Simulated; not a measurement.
# Dy4In2Ge4, PBE: a self-consistent calculation at fixed positions

Program: an electronic-structure code (development build), plane waves with its own PAW datasets. The cell is strained, with displaced atoms. It was generated, and needn't be a real material.

## Input

Lengths are in Å, energies in eV and positions fractional. Keys for the starting density, mixing and convergence are left out.

```yaml
crystal:
  lattice:
    - [7.211458, 0.205987, 0.006409]
    - [0.205987, 7.183956, 0.100502]
    - [0.003662, 0.057433, 4.133359]
  atoms:
    - { symbol: Dy, position: [0.175971, 0.691953, 0.443536] }
    - { symbol: Dy, position: [0.307852, 0.171442, 0.465447] }
    - { symbol: Dy, position: [0.806447, 0.2938, 0.526914] }
    - { symbol: Dy, position: [0.626291, 0.860709, 0.458355] }
    - { symbol: In, position: [0.973879, 0.996557, 0.057186] }
    - { symbol: In, position: [0.494984, 0.546739, 0.009806] }
    - { symbol: Ge, position: [0.373697, 0.898398, 0.050274] }
    - { symbol: Ge, position: [0.086109, 0.385097, 0.996595] }
    - { symbol: Ge, position: [0.622833, 0.10974, 0.009835] }
    - { symbol: Ge, position: [0.873189, 0.642669, 0.033638] }
kpoints:
  mp_grid: { grid: [3, 3, 4], shift: [0.5, 0.5, 0.5] }
magnetization:
  spin_polarized: false
scf:
  occupations: { method: fermi_dirac }
  lower_state_search: "off"
hamiltonian:
  pseudopotentials: { kind: paw }
  xc: pbe
basis:
  ecutwfc: 420
```

## Result

- Free energy: -70786.5992 eV per cell, -7078.6599 eV per atom (its zero depends on the PAW datasets)
- Energy extrapolated to zero smearing: -70785.1401 eV per cell
- Valence electrons: 162
- k-points at the start of the run: 18
- Spin: not polarised

Electrons near each atom are the smooth valence density's integral over a sphere (radii in Å: Dy 1.40, In 1.40, Ge 1.40). The spheres may overlap, only waves up to 11 Å⁻¹ are summed, and the values aren't ionic charges.

| Atom | Electrons |
|---|---|
| Dy 1 | 18.04 |
| Dy 2 | 18.02 |
| Dy 3 | 17.97 |
| Dy 4 | 18.26 |
| In 5 | 11.65 |
| In 6 | 11.55 |
| Ge 7 | 13.48 |
| Ge 8 | 13.14 |
| Ge 9 | 13.39 |
| Ge 10 | 13.14 |

Long-wave Fourier components of the smooth valence density, as its integral over the cell times exp(-iG·r), in electrons:

| h k l | d, Å | Re | Im |
|---|---|---|---|
| 1 0 0 | 7.203 | -3.12 | 0.72 |
| 0 1 0 | 7.173 | 11.9 | 2.11 |
| 1 1 0 | 5.234 | -15.0 | -2.78 |
| 1 -1 0 | 4.943 | -26.3 | 7.10 |
| 0 0 1 | 4.132 | 3.54 | -20.4 |
| 0 1 1 | 3.624 | 5.64 | -1.54 |
| 2 0 0 | 3.601 | -8.23 | -2.37 |
| 0 2 0 | 3.587 | -12.9 | -4.41 |
| 1 0 1 | 3.585 | -1.89 | 6.42 |
| 1 0 -1 | 3.583 | 11.4 | 3.90 |
| 0 1 -1 | 3.538 | -15.9 | 12.9 |
| 2 1 0 | 3.295 | 7.20 | 9.85 |
| 1 2 0 | 3.286 | -15.2 | 1.55 |
| 1 1 1 | 3.276 | 1.98 | 4.46 |

This state isn't known to be the ground state.
